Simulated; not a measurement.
# Li2Au2Ce2, PBE: a self-consistent calculation at fixed positions

Program: an electronic-structure code (development build), plane waves with its own PAW datasets. The cell is a known structure type with other elements put in, at an estimated volume. It was generated, and needn't be a real material.

## Input

Lengths are in Å, energies in eV and positions fractional. Keys for the starting density, mixing and convergence are left out.

```yaml
crystal:
  lattice:
    - [2.3914721, 4.14215088, 0.0]
    - [-2.3914721, 4.14215088, 0.0]
    - [0.0, 0.0, 6.18194729]
  atoms:
    - { symbol: Li, position: [0.0, 0.0, 0.0] }
    - { symbol: Li, position: [0.0, 0.0, 0.5] }
    - { symbol: Au, position: [0.3333, 0.3334, 0.25] }
    - { symbol: Au, position: [0.6666, 0.6667, 0.75] }
    - { symbol: Ce, position: [0.6667, 0.6666, 0.25], spin: 1.0 }
    - { symbol: Ce, position: [0.3334, 0.3333, 0.75], spin: 1.0 }
kpoints:
  mp_grid: { grid: [4, 4, 3], shift: [0.0, 0.0, 0.0] }
magnetization:
  spin_polarized: true
scf:
  occupations: { method: fermi_dirac }
hamiltonian:
  pseudopotentials: { kind: paw }
  xc: pbe
basis:
  ecutwfc: 420
```

## Result

- Free energy: -39860.7419 eV per cell, -6643.4570 eV per atom (its zero depends on the PAW datasets)
- Energy extrapolated to zero smearing: -39860.5144 eV per cell
- Valence electrons: 68
- k-points at the start of the run: 14
- Spin: collinear
- Total spin moment of the cell: about 1.6 μB

Electrons near each atom are the smooth valence density's integral over a sphere (radii in Å: Li 1.40, Au 1.40, Ce 1.40). The spheres may overlap, only waves up to 11 Å⁻¹ are summed, and the values aren't ionic charges. The spin moments are the program's own, from other spheres that don't overlap.

| Atom | Electrons | Spin moment, μB |
|---|---|---|
| Li 1 | 2.73 | 0.04 |
| Li 2 | 2.73 | 0.04 |
| Au 3 | 18.07 | 0.02 |
| Au 4 | 18.07 | 0.02 |
| Ce 5 | 9.50 | 0.56 |
| Ce 6 | 9.50 | 0.56 |

Long-wave Fourier components of the smooth valence density, as its integral over the cell times exp(-iG·r), in electrons:

| h k l | d, Å | Re | Im |
|---|---|---|---|
| 0 1 0 | 4.142 | -17.2 | 0.00 |
| 1 0 0 | 4.142 | -17.2 | 0.00 |
| 1 1 0 | 4.142 | -17.2 | 0.00 |
| 0 1 1 | 3.441 | -12.9 | 0.01 |
| 0 1 -1 | 3.441 | 12.9 | -0.01 |
| 1 0 1 | 3.441 | -12.9 | -0.01 |
| 1 0 -1 | 3.441 | 12.9 | 0.01 |
| 1 1 1 | 3.441 | 12.9 | 0.00 |
| 1 1 -1 | 3.441 | -12.9 | 0.00 |
| 0 0 2 | 3.091 | -29.9 | 0.00 |
| 0 1 2 | 2.477 | 15.9 | 0.00 |
| 0 1 -2 | 2.477 | 15.9 | 0.00 |
| 1 0 2 | 2.477 | 15.9 | 0.00 |
| 1 0 -2 | 2.477 | 15.9 | 0.00 |

This state isn't known to be the ground state. An open f shell has many self-consistent states, and a run often ends in a higher one.
